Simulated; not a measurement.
# As4Pa2, r2SCAN: a self-consistent calculation at fixed positions

Program: an electronic-structure code (development build), plane waves with its own PAW datasets. The cell matches entry 8000223 of the Crystallography Open Database, at 0.992 times its volume per atom.

## Input

Lengths are in Å, energies in eV and positions fractional. Keys for the starting density, mixing and convergence are left out.

```yaml
crystal:
  lattice:
    - [3.957414, 0.0, 0.0]
    - [0.0, 3.957414, 0.0]
    - [0.0, 0.0, 8.105319]
  atoms:
    - { symbol: As, position: [0.0, 0.5, 0.33] }
    - { symbol: As, position: [0.5, 0.0, 0.67] }
    - { symbol: As, position: [0.0, 0.0, 0.0] }
    - { symbol: As, position: [0.5, 0.5, 0.0] }
    - { symbol: Pa, position: [0.0, 0.5, 0.735] }
    - { symbol: Pa, position: [0.5, 0.0, 0.265] }
kpoints:
  mp_grid: { grid: [5, 5, 3], shift: [0.0, 0.0, 0.5] }
magnetization:
  spin_polarized: false
scf:
  occupations: { method: fermi_dirac, width: 0.0101 }
  lower_state_search: "off"
hamiltonian:
  pseudopotentials: { kind: paw }
  xc: r2scan
basis:
  ecutwfc: 500
```

## Result

- Free energy: -46779.2487 eV per cell, -7796.5415 eV per atom (its zero depends on the PAW datasets)
- Energy extrapolated to zero smearing: -46779.2483 eV per cell
- Valence electrons: 86
- k-points at the start of the run: 12
- Spin: not polarised

Electrons near each atom are the smooth valence density's integral over a sphere (radii in Å: As 1.40, Pa 1.40). The spheres may overlap, only waves up to 11 Å⁻¹ are summed, and the values aren't ionic charges.

| Atom | Electrons |
|---|---|
| As 1 | 14.35 |
| As 2 | 14.35 |
| As 3 | 14.26 |
| As 4 | 14.26 |
| Pa 5 | 9.73 |
| Pa 6 | 9.73 |

Long-wave Fourier components of the smooth valence density, as its integral over the cell times exp(-iG·r), in electrons:

| h k l | d, Å | Re | Im |
|---|---|---|---|
| 0 0 1 | 8.105 | 12.5 | 0.00 |
| 0 0 2 | 4.053 | -3.20 | 0.00 |
| 0 1 1 | 3.556 | 0.00 | 7.55 |
| 0 1 -1 | 3.556 | 0.00 | -7.55 |
| 1 0 1 | 3.556 | 0.00 | -7.55 |
| 1 0 -1 | 3.556 | 0.00 | 7.55 |
| 0 1 2 | 2.831 | 0.00 | -15.0 |
| 0 1 -2 | 2.831 | 0.00 | 15.0 |
| 1 0 2 | 2.831 | 0.00 | 15.0 |
| 1 0 -2 | 2.831 | 0.00 | -15.0 |
| 1 1 0 | 2.798 | -8.02 | 0.00 |
| 1 -1 0 | 2.798 | -8.02 | 0.00 |
| 0 0 3 | 2.702 | 39.3 | 0.00 |
| 1 1 1 | 2.645 | 27.9 | 0.00 |

This state isn't known to be the ground state.
